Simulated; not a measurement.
# Pt3Tb3Al3, a composed functional: a self-consistent calculation at fixed positions

Program: an electronic-structure code (development build), plane waves with its own PAW datasets. The cell is a known structure type with other elements put in, then strained and with its atoms displaced. It was generated, and needn't be a real material.

## Input

Lengths are in Å, energies in eV and positions fractional. Keys for the starting density, mixing and convergence are left out.

```yaml
crystal:
  lattice:
    - [7.40654, -0.090063, 0.07293]
    - [-3.781267, 6.242633, -0.032763]
    - [0.039972, 0.002343, 3.98267]
  atoms:
    - { symbol: Pt, position: [0.990111, 0.99505, 0.039019] }
    - { symbol: Tb, position: [0.430792, 0.001012, 0.015053] }
    - { symbol: Tb, position: [0.56692, 0.560631, 0.978546] }
    - { symbol: Tb, position: [0.9824, 0.399753, 0.008255] }
    - { symbol: Al, position: [0.747232, 0.979577, 0.48796] }
    - { symbol: Al, position: [0.229376, 0.250728, 0.468312] }
    - { symbol: Al, position: [0.997056, 0.736376, 0.471894] }
    - { symbol: Pt, position: [0.67806, 0.344505, 0.500177] }
    - { symbol: Pt, position: [0.364743, 0.690439, 0.485697] }
kpoints:
  mp_grid: { grid: [3, 3, 5], shift: [0.0, 0.5, 0.0] }
magnetization:
  spin_polarized: false
scf:
  occupations: { method: fermi_dirac }
  lower_state_search: standard
hamiltonian:
  pseudopotentials: { kind: paw }
  xc: { exchange: r2scan, correlation: pbesol }
basis:
  ecutwfc: 500
```

## Result

- Free energy: -69175.9460 eV per cell, -7686.2162 eV per atom (its zero depends on the PAW datasets)
- Energy extrapolated to zero smearing: -69175.7845 eV per cell
- Valence electrons: 120
- k-points at the start of the run: 23
- Spin: not polarised

Electrons near each atom are the smooth valence density's integral over a sphere (radii in Å: Pt 1.40, Tb 1.40, Al 1.40). The spheres may overlap, only waves up to 11 Å⁻¹ are summed, and the values aren't ionic charges.

| Atom | Electrons |
|---|---|
| Pt 1 | 17.17 |
| Tb 2 | 16.85 |
| Tb 3 | 16.86 |
| Tb 4 | 16.85 |
| Al 5 | 2.28 |
| Al 6 | 2.14 |
| Al 7 | 2.11 |
| Pt 8 | 17.19 |
| Pt 9 | 17.18 |

Long-wave Fourier components of the smooth valence density, as its integral over the cell times exp(-iG·r), in electrons:

| h k l | d, Å | Re | Im |
|---|---|---|---|
| 1 -1 0 | 6.426 | -9.98 | 1.67 |
| 1 0 0 | 6.288 | -12.9 | 5.05 |
| 0 1 0 | 6.196 | -9.07 | -1.30 |
| 0 0 1 | 3.982 | 24.0 | -5.25 |
| 2 -1 0 | 3.702 | 21.7 | 16.7 |
| 1 -2 0 | 3.646 | 18.3 | -17.9 |
| 1 1 0 | 3.570 | 23.2 | -26.9 |
| 1 -1 1 | 3.410 | 13.8 | 1.08 |
| 1 0 1 | 3.391 | 12.1 | -3.51 |
| 1 -1 -1 | 3.360 | 11.9 | -0.30 |
| 0 1 1 | 3.352 | 13.1 | -8.60 |
| 0 1 -1 | 3.348 | 12.9 | 1.08 |
| 1 0 -1 | 3.338 | 15.6 | 3.55 |
| 2 -2 0 | 3.213 | 24.5 | -0.24 |

This state isn't known to be the ground state.
